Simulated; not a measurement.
# Cr2F8Sr2, PBE +U: a self-consistent calculation at fixed positions

Program: an electronic-structure code (development build), plane waves with its own PAW datasets. The cell is strained, with displaced atoms. It was generated, and needn't be a real material.

## Input

Lengths are in Å, energies in eV and positions fractional. Keys for the starting density, mixing and convergence are left out.

```yaml
crystal:
  lattice:
    - [0.020403, 5.782875, 0.01243]
    - [5.790001, 0.020403, 0.032598]
    - [2.873828, 2.889676, -5.48564]
  symmetry: { detect: false, time_reversal: true }
  atoms:
    - { symbol: Cr, position: [0.492505, 0.008097, 0.000592], spin: 3.0 }
    - { symbol: Cr, position: [0.003284, 0.50237, 0.994659], spin: 3.0 }
    - { symbol: F, position: [0.806356, 0.306989, 0.749063] }
    - { symbol: F, position: [0.293965, 0.443709, 0.751023] }
    - { symbol: F, position: [0.442006, 0.948403, 0.756798] }
    - { symbol: F, position: [0.943347, 0.796057, 0.749124] }
    - { symbol: F, position: [0.693397, 0.554978, 0.24462] }
    - { symbol: F, position: [0.19078, 0.697348, 0.247417] }
    - { symbol: F, position: [0.056608, 0.1983, 0.244705] }
    - { symbol: F, position: [0.566219, 0.066137, 0.240241] }
    - { symbol: Sr, position: [0.251069, 0.250155, 0.498349] }
    - { symbol: Sr, position: [0.751843, 0.75403, 0.502955] }
kpoints:
  mp_grid: { grid: [4, 4, 3], shift: [0.5, 0.0, 0.0] }
magnetization:
  spin_polarized: true
scf:
  occupations: { method: fermi_dirac }
  lower_state_search: standard
hamiltonian:
  pseudopotentials: { kind: paw }
  xc: pbe
  hubbard:
    projectors: all-electron-ortho-atomic
    sites: [{ species: Cr, l: d, u_eff: 4.32 }]
basis:
  ecutwfc: 420
```

## Result

- Free energy: -20323.4650 eV per cell, -1693.6221 eV per atom (its zero depends on the PAW datasets)
- Energy extrapolated to zero smearing: -20323.4650 eV per cell
- Valence electrons: 104
- k-points at the start of the run: 24
- Spin: collinear
- Total spin moment of the cell: about 0.0 μB

Electrons near each atom are the smooth valence density's integral over a sphere (radii in Å: Cr 1.40, F 0.96, Sr 1.40). The spheres may overlap, only waves up to 11 Å⁻¹ are summed, and the values aren't ionic charges. The spin moments are the program's own, from other spheres that don't overlap.

| Atom | Electrons | Spin moment, μB |
|---|---|---|
| Cr 1 | 13.21 | 3.07 |
| Cr 2 | 13.33 | -3.04 |
| F 3 | 6.72 | -0.01 |
| F 4 | 6.74 | 0.00 |
| F 5 | 6.74 | 0.00 |
| F 6 | 6.74 | 0.00 |
| F 7 | 6.72 | 0.01 |
| F 8 | 6.72 | -0.01 |
| F 9 | 6.73 | 0.01 |
| F 10 | 6.73 | -0.01 |
| Sr 11 | 8.02 | 0.00 |
| Sr 12 | 8.02 | 0.00 |

Long-wave Fourier components of the smooth valence density, as its integral over the cell times exp(-iG·r), in electrons:

| h k l | d, Å | Re | Im |
|---|---|---|---|
| 0 0 1 | 5.508 | 10.2 | 0.41 |
| 0 1 0 | 5.149 | -0.43 | -0.91 |
| 1 0 0 | 5.129 | 0.82 | -0.58 |
| 1 0 1 | 5.111 | -0.14 | -0.08 |
| 0 1 1 | 5.101 | -0.36 | -1.11 |
| 1 1 1 | 4.106 | -18.0 | -1.87 |
| 1 -1 0 | 4.077 | -18.8 | -1.34 |
| 1 1 0 | 3.309 | -30.6 | 1.15 |
| 1 -1 1 | 3.285 | -30.3 | -1.64 |
| 1 1 2 | 3.275 | -29.3 | -0.52 |
| 1 -1 -1 | 3.269 | -30.2 | -0.15 |
| 0 1 -1 | 3.117 | 0.72 | 0.05 |
| 1 0 -1 | 3.106 | -0.85 | -1.23 |
| 1 0 2 | 3.094 | 0.28 | -0.30 |

This state isn't known to be the ground state.
